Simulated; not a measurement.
# Au4Si2O8, r2SCAN: a self-consistent calculation at fixed positions

Program: an electronic-structure code (development build), plane waves with its own PAW datasets. The cell is a known structure type with other elements put in, then strained and with its atoms displaced. It was generated, and needn't be a real material.

## Input

Lengths are in Å, energies in eV and positions fractional. Keys for the starting density, mixing and convergence are left out.

```yaml
crystal:
  lattice:
    - [-0.121168, 4.443967, 4.435176]
    - [4.422873, -0.047955, 4.361964]
    - [4.436681, 4.384563, -0.061764]
  atoms:
    - { symbol: Au, position: [0.620176, 0.619097, 0.634486] }
    - { symbol: Au, position: [0.115933, 0.614495, 0.632419] }
    - { symbol: Au, position: [0.641874, 0.623808, 0.117941] }
    - { symbol: Au, position: [0.639286, 0.101275, 0.62609] }
    - { symbol: Si, position: [0.992245, 0.004587, 0.008887] }
    - { symbol: Si, position: [0.234865, 0.256469, 0.256388] }
    - { symbol: O, position: [0.369797, 0.343589, 0.391908] }
    - { symbol: O, position: [0.37356, 0.872128, 0.866121] }
    - { symbol: O, position: [0.368857, 0.349902, 0.905988] }
    - { symbol: O, position: [0.890884, 0.362748, 0.880037] }
    - { symbol: O, position: [0.904688, 0.363489, 0.358511] }
    - { symbol: O, position: [0.868779, 0.891263, 0.897678] }
    - { symbol: O, position: [0.355749, 0.900657, 0.387199] }
    - { symbol: O, position: [0.87686, 0.871604, 0.336999] }
kpoints:
  mp_grid: { grid: [4, 4, 4], shift: [0.0, 0.5, 0.5] }
magnetization:
  spin_polarized: false
scf:
  occupations: { method: fermi_dirac }
  lower_state_search: "off"
hamiltonian:
  pseudopotentials: { kind: paw }
  xc: r2scan
basis:
  ecutwfc: 500
```

## Result

- Free energy: -58467.9976 eV per cell, -4176.2855 eV per atom (its zero depends on the PAW datasets)
- Energy extrapolated to zero smearing: -58467.7741 eV per cell
- Valence electrons: 132
- k-points at the start of the run: 32
- Spin: not polarised

Electrons near each atom are the smooth valence density's integral over a sphere (radii in Å: Au 1.40, Si 1.40, O 0.95). The spheres may overlap, only waves up to 11 Å⁻¹ are summed, and the values aren't ionic charges.

| Atom | Electrons |
|---|---|
| Au 1 | 17.74 |
| Au 2 | 17.72 |
| Au 3 | 17.73 |
| Au 4 | 17.74 |
| Si 5 | 4.71 |
| Si 6 | 4.82 |
| O 7 | 5.64 |
| O 8 | 5.59 |
| O 9 | 5.64 |
| O 10 | 5.68 |
| O 11 | 5.70 |
| O 12 | 5.70 |
| O 13 | 5.63 |
| O 14 | 5.72 |

Long-wave Fourier components of the smooth valence density, as its integral over the cell times exp(-iG·r), in electrons:

| h k l | d, Å | Re | Im |
|---|---|---|---|
| 1 0 0 | 5.238 | -15.6 | 20.8 |
| 0 0 1 | 5.146 | -16.5 | 19.8 |
| 0 1 0 | 5.125 | -16.9 | 17.8 |
| 1 1 1 | 5.053 | -16.5 | -17.8 |
| 0 1 1 | 4.488 | -3.31 | -0.16 |
| 1 0 1 | 4.437 | 0.53 | 0.08 |
| 1 1 0 | 4.428 | -5.93 | -0.22 |
| 1 0 -1 | 3.201 | 2.27 | 4.61 |
| 1 -1 0 | 3.194 | 2.65 | 1.69 |
| 2 1 1 | 3.138 | 1.94 | -3.20 |
| 0 1 -1 | 3.131 | 2.06 | 1.68 |
| 1 1 2 | 3.118 | 2.46 | 1.53 |
| 1 2 1 | 3.105 | 2.41 | 1.91 |
| 1 -1 -1 | 2.742 | 20.8 | 15.6 |

This state isn't known to be the ground state.
